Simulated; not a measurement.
# FeSnAg2Se4, a composed functional: a self-consistent calculation at fixed positions

Program: an electronic-structure code (development build), plane waves with its own PAW datasets. The cell is a known structure type with other elements put in, at an estimated volume. It was generated, and needn't be a real material.

## Input

Lengths are in Å, energies in eV and positions fractional. Keys for the starting density, mixing and convergence are left out.

```yaml
crystal:
  lattice:
    - [0.0, 5.978449, 0.0]
    - [5.978449, 0.0, 0.0]
    - [2.989224, 2.989224, -5.707648]
  atoms:
    - { symbol: Fe, position: [0.0, 0.0, 0.0] }
    - { symbol: Sn, position: [0.5, 0.5, 0.0] }
    - { symbol: Ag, position: [0.25, 0.75, 0.5] }
    - { symbol: Ag, position: [0.75, 0.25, 0.5] }
    - { symbol: Se, position: [0.377, 0.377, 0.736] }
    - { symbol: Se, position: [0.623, 0.113, 0.264] }
    - { symbol: Se, position: [0.887, 0.887, 0.736] }
    - { symbol: Se, position: [0.113, 0.623, 0.264] }
kpoints:
  mp_grid: { grid: [4, 4, 3], shift: [0.0, 0.0, 0.5] }
magnetization:
  spin_polarized: false
scf:
  occupations: { method: cold, width: 0.0751 }
  lower_state_search: "off"
hamiltonian:
  pseudopotentials: { kind: paw }
  xc: { exchange: rpbe, correlation: lda }
basis:
  ecutwfc: 420
```

## Result

- Free energy: -47960.1592 eV per cell, -5995.0199 eV per atom (its zero depends on the PAW datasets)
- Energy extrapolated to zero smearing: -47960.1605 eV per cell
- Valence electrons: 132
- k-points at the start of the run: 17
- Spin: not polarised

Electrons near each atom are the smooth valence density's integral over a sphere (radii in Å: Fe 1.40, Sn 1.40, Ag 1.40, Se 1.40). The spheres may overlap, only waves up to 11 Å⁻¹ are summed, and the values aren't ionic charges.

| Atom | Electrons |
|---|---|
| Fe 1 | 15.27 |
| Sn 2 | 12.25 |
| Ag 3 | 18.27 |
| Ag 4 | 18.27 |
| Se 5 | 15.17 |
| Se 6 | 15.17 |
| Se 7 | 15.17 |
| Se 8 | 15.17 |

Long-wave Fourier components of the smooth valence density, as its integral over the cell times exp(-iG·r), in electrons:

| h k l | d, Å | Re | Im |
|---|---|---|---|
| 0 0 1 | 5.708 | -12.5 | 0.00 |
| 0 1 0 | 5.296 | 4.03 | 0.00 |
| 0 1 1 | 5.296 | 4.03 | 0.00 |
| 1 0 0 | 5.296 | 4.03 | 0.00 |
| 1 0 1 | 5.296 | 4.03 | 0.00 |
| 1 1 1 | 4.227 | -7.09 | 0.00 |
| 1 -1 0 | 4.227 | -7.08 | 0.00 |
| 1 1 2 | 3.397 | 48.5 | -46.8 |
| 1 -1 -1 | 3.397 | 48.6 | -46.8 |
| 1 1 0 | 3.397 | 48.6 | 46.8 |
| 1 -1 1 | 3.397 | 48.6 | 46.8 |
| 0 1 2 | 3.210 | 2.17 | 0.00 |
| 0 1 -1 | 3.210 | 2.17 | 0.00 |
| 1 0 2 | 3.210 | 2.17 | 0.00 |

This state isn't known to be the ground state.
